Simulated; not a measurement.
# Se2O4Yb4, PBE: a self-consistent calculation at fixed positions

Program: an electronic-structure code (development build), plane waves with its own PAW datasets. The cell is strained, with displaced atoms. It was generated, and needn't be a real material.

## Input

Lengths are in Å, energies in eV and positions fractional. Keys for the starting density, mixing and convergence are left out.

```yaml
crystal:
  lattice:
    - [5.740385, 3.506372, 0.007963]
    - [-1.780395, 3.275893, 0.000719]
    - [0.006449, 0.005202, 6.978878]
  atoms:
    - { symbol: Se, position: [0.993577, 0.000661, 0.002896] }
    - { symbol: Se, position: [0.499994, 0.514058, 0.993253] }
    - { symbol: O, position: [0.169511, 0.503602, 0.614673] }
    - { symbol: O, position: [0.657754, 0.996459, 0.61627] }
    - { symbol: O, position: [0.328144, 0.983007, 0.36888] }
    - { symbol: O, position: [0.82485, 0.516588, 0.374986] }
    - { symbol: Yb, position: [0.179098, 0.481604, 0.304291] }
    - { symbol: Yb, position: [0.667639, 0.000167, 0.291531] }
    - { symbol: Yb, position: [0.335452, 0.004499, 0.713361] }
    - { symbol: Yb, position: [0.829054, 0.509482, 0.696402] }
kpoints:
  mp_grid: { grid: [3, 5, 3], shift: [0.0, 0.5, 0.5] }
magnetization:
  spin_polarized: false
scf:
  occupations: { method: fermi_dirac }
  lower_state_search: "off"
hamiltonian:
  pseudopotentials: { kind: paw }
  xc: pbe
basis:
  ecutwfc: 420
```

## Result

- Free energy: -68403.3383 eV per cell, -6840.3338 eV per atom (its zero depends on the PAW datasets)
- Energy extrapolated to zero smearing: -68402.9070 eV per cell
- Valence electrons: 152
- k-points at the start of the run: 23
- Spin: not polarised

Electrons near each atom are the smooth valence density's integral over a sphere (radii in Å: Se 1.40, O 0.95, Yb 1.40). The spheres may overlap, only waves up to 11 Å⁻¹ are summed, and the values aren't ionic charges.

| Atom | Electrons |
|---|---|
| Se 1 | 15.00 |
| Se 2 | 15.06 |
| O 3 | 5.70 |
| O 4 | 5.70 |
| O 5 | 5.71 |
| O 6 | 5.70 |
| Yb 7 | 22.20 |
| Yb 8 | 22.13 |
| Yb 9 | 22.07 |
| Yb 10 | 22.09 |

Long-wave Fourier components of the smooth valence density, as its integral over the cell times exp(-iG·r), in electrons:

| h k l | d, Å | Re | Im |
|---|---|---|---|
| 0 0 1 | 6.979 | -12.2 | -0.11 |
| 1 0 0 | 6.718 | -2.64 | 0.13 |
| 1 0 1 | 4.846 | -0.97 | -0.24 |
| 1 0 -1 | 4.834 | -0.86 | 0.70 |
| 0 1 0 | 3.724 | 0.19 | 0.79 |
| 0 0 2 | 3.489 | -34.3 | 1.73 |
| 2 0 0 | 3.359 | -24.5 | 1.71 |
| 1 1 0 | 3.329 | -22.6 | -0.51 |
| 0 1 1 | 3.286 | 1.41 | -0.25 |
| 0 1 -1 | 3.285 | 5.09 | 1.32 |
| 1 -1 0 | 3.189 | -16.1 | 1.86 |
| 1 0 2 | 3.100 | 8.04 | -0.72 |
| 1 0 -2 | 3.094 | -1.65 | 3.03 |
| 2 0 1 | 3.029 | -2.84 | 4.81 |

This state isn't known to be the ground state.
